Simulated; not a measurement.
# Os2LuSi2, r2SCAN with spin-orbit coupling: a self-consistent calculation at fixed positions

Program: an electronic-structure code (development build), plane waves with its own PAW datasets. The cell is strained, with displaced atoms. It was generated, and needn't be a real material.

## Input

Lengths are in Å, energies in eV and positions fractional. Keys for the starting density, mixing and convergence are left out.

```yaml
crystal:
  lattice:
    - [-0.012451, 4.180633, 0.022417]
    - [4.188379, -0.012451, -0.007173]
    - [2.096299, 2.058045, -4.835351]
  atoms:
    - { symbol: Os, position: [0.732969, 0.246961, 0.511977] }
    - { symbol: Os, position: [0.255113, 0.768018, 0.500688] }
    - { symbol: Lu, position: [0.011163, 0.03319, 0.992143] }
    - { symbol: Si, position: [0.395307, 0.347622, 0.255091] }
    - { symbol: Si, position: [0.608273, 0.616961, 0.748496] }
kpoints:
  mp_grid: { grid: [5, 5, 4], shift: [0.5, 0.5, 0.0] }
magnetization:
  noncollinear: true
  spin_orbit: true
scf:
  occupations: { method: fermi_dirac, width: 0.0671 }
hamiltonian:
  pseudopotentials: { kind: paw_fr }
  xc: r2scan
basis:
  ecutwfc: 500
```

## Result

- Free energy: -38745.6776 eV per cell, -7749.1355 eV per atom (its zero depends on the PAW datasets)
- Energy extrapolated to zero smearing: -38745.6609 eV per cell
- Valence electrons: 65
- k-points at the start of the run: 51
- Spin: spinor wavefunctions, with every site's spin moment under 0.01 μB

Electrons near each atom are the smooth valence density's integral over a sphere (radii in Å: Os 1.40, Lu 1.40, Si 1.40). The spheres may overlap, only waves up to 11 Å⁻¹ are summed, and the values aren't ionic charges.

| Atom | Electrons |
|---|---|
| Os 1 | 15.13 |
| Os 2 | 15.15 |
| Lu 3 | 22.78 |
| Si 4 | 4.12 |
| Si 5 | 4.12 |

Long-wave Fourier components of the smooth valence density, as its integral over the cell times exp(-iG·r), in electrons:

| h k l | d, Å | Re | Im |
|---|---|---|---|
| 0 0 1 | 4.843 | -4.60 | 2.07 |
| 1 0 0 | 3.853 | 14.8 | -1.40 |
| 0 1 1 | 3.849 | 15.8 | -3.31 |
| 0 1 0 | 3.840 | 18.0 | -4.38 |
| 1 0 1 | 3.823 | 17.9 | -0.36 |
| 1 -1 0 | 2.968 | 0.93 | 0.52 |
| 1 1 1 | 2.950 | 0.75 | -2.77 |
| 1 0 -1 | 2.569 | 17.8 | -1.72 |
| 0 1 2 | 2.561 | 16.2 | -1.60 |
| 0 1 -1 | 2.553 | 14.3 | -3.80 |
| 1 0 2 | 2.542 | 16.4 | 0.40 |
| 1 -1 -1 | 2.542 | 30.4 | 3.23 |
| 1 1 0 | 2.525 | 29.5 | -4.37 |
| 1 -1 1 | 2.519 | 29.5 | 3.59 |

This state isn't known to be the ground state.
